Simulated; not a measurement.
# Be2Te2, PBE: a self-consistent calculation at fixed positions

Program: an electronic-structure code (development build), plane waves with its own PAW datasets. The cell is a known structure type with other elements put in, at an estimated volume. It was generated, and needn't be a real material.

## Input

Lengths are in Å, energies in eV and positions fractional. Keys for the starting density, mixing and convergence are left out.

```yaml
crystal:
  lattice:
    - [3.700001, 0.0, 0.0]
    - [-1.850001, 3.204299, 0.0]
    - [0.0, 0.0, 5.662271]
  atoms:
    - { symbol: Be, position: [0.0, 0.0, 0.0] }
    - { symbol: Be, position: [0.0, 0.0, 0.5] }
    - { symbol: Te, position: [0.3333, 0.6667, 0.25] }
    - { symbol: Te, position: [0.6666, 0.3333, 0.75] }
kpoints:
  mp_grid: { grid: [6, 6, 3], shift: [0.0, 0.0, 0.0] }
magnetization:
  spin_polarized: false
scf:
  occupations: { method: gaussian, width: 0.0282 }
  lower_state_search: "off"
hamiltonian:
  pseudopotentials: { kind: paw }
  xc: pbe
basis:
  ecutwfc: 420
```

## Result

- Free energy: -14144.4970 eV per cell, -3536.1243 eV per atom (its zero depends on the PAW datasets)
- Energy extrapolated to zero smearing: -14144.4961 eV per cell
- Valence electrons: 36
- k-points at the start of the run: 26
- Spin: not polarised

Electrons near each atom are the smooth valence density's integral over a sphere (radii in Å: Be 1.31, Te 1.40). The spheres may overlap, only waves up to 11 Å⁻¹ are summed, and the values aren't ionic charges.

| Atom | Electrons |
|---|---|
| Be 1 | 1.91 |
| Be 2 | 1.91 |
| Te 3 | 14.33 |
| Te 4 | 14.33 |

Long-wave Fourier components of the smooth valence density, as its integral over the cell times exp(-iG·r), in electrons:

| h k l | d, Å | Re | Im |
|---|---|---|---|
| 0 1 0 | 3.204 | -8.67 | 0.00 |
| 1 0 0 | 3.204 | -8.67 | 0.00 |
| 1 -1 0 | 3.204 | -8.67 | 0.00 |
| 0 0 2 | 2.831 | -17.0 | 0.00 |
| 0 1 1 | 2.789 | 15.3 | 0.00 |
| 0 1 -1 | 2.789 | -15.3 | 0.00 |
| 1 0 1 | 2.789 | -15.3 | 0.00 |
| 1 0 -1 | 2.789 | 15.3 | 0.00 |
| 1 -1 1 | 2.789 | 15.3 | 0.00 |
| 1 -1 -1 | 2.789 | -15.3 | 0.00 |
| 0 1 2 | 2.122 | 6.55 | 0.00 |
| 0 1 -2 | 2.122 | 6.55 | 0.00 |
| 1 0 2 | 2.122 | 6.55 | 0.00 |
| 1 0 -2 | 2.122 | 6.55 | 0.00 |

This state isn't known to be the ground state.
